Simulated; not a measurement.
# O, PBE: a self-consistent calculation at fixed positions

Program: an electronic-structure code (development build), plane waves with its own PAW datasets. The system is an isolated atom, molecule or cluster in a periodic box.

## Input

Lengths are in Å, energies in eV and positions fractional. Keys for the starting density, mixing and convergence are left out.

```yaml
crystal:
  lattice:
    - [8.819252, 0.0, 0.0]
    - [0.0, 7.709076, 0.0]
    - [0.0, 0.0, 5.648859]
  atoms:
    - { symbol: O, position: [0.698486, 0.613065, 0.27942] }
kpoints:
  mp_grid: { grid: [1, 1, 1], shift: [0.0, 0.0, 0.0] }
magnetization:
  spin_polarized: false
scf:
  occupations: { method: fermi_dirac }
  lower_state_search: "off"
hamiltonian:
  pseudopotentials: { kind: paw }
  xc: pbe
basis:
  ecutwfc: 420
```

## Result

- Free energy: -560.3319 eV per cell, -560.3319 eV per atom (its zero depends on the PAW datasets)
- Energy extrapolated to zero smearing: -560.1409 eV per cell
- Valence electrons: 6
- k-points at the start of the run: 1
- Spin: not polarised

Electrons near each atom are the smooth valence density's integral over a sphere (radii in Å: O 0.95). The spheres may overlap, only waves up to 11 Å⁻¹ are summed, and the values aren't ionic charges.

| Atom | Electrons |
|---|---|
| O 1 | 5.00 |

Long-wave Fourier components of the smooth valence density, as its integral over the cell times exp(-iG·r), in electrons:

| h k l | d, Å | Re | Im |
|---|---|---|---|
| 1 0 0 | 8.819 | -1.82 | 5.43 |
| 0 1 0 | 7.709 | -4.29 | 3.69 |
| 1 1 0 | 5.804 | -2.04 | -5.01 |
| 1 -1 0 | 5.804 | 4.65 | -2.77 |
| 0 0 1 | 5.649 | -0.99 | -5.29 |
| 1 0 1 | 4.757 | 5.10 | 0.71 |
| 1 0 -1 | 4.757 | -4.50 | -2.51 |
| 0 1 1 | 4.556 | 3.97 | 3.18 |
| 0 1 -1 | 4.556 | -2.55 | -4.40 |
| 2 0 0 | 4.410 | -4.01 | -3.03 |
| 1 1 1 | 4.048 | -4.10 | 2.64 |
| 1 1 -1 | 4.048 | 4.78 | -0.98 |
| 1 -1 1 | 4.048 | -3.22 | -3.66 |
| 1 -1 -1 | 4.048 | 1.68 | 4.58 |

This state isn't known to be the ground state.
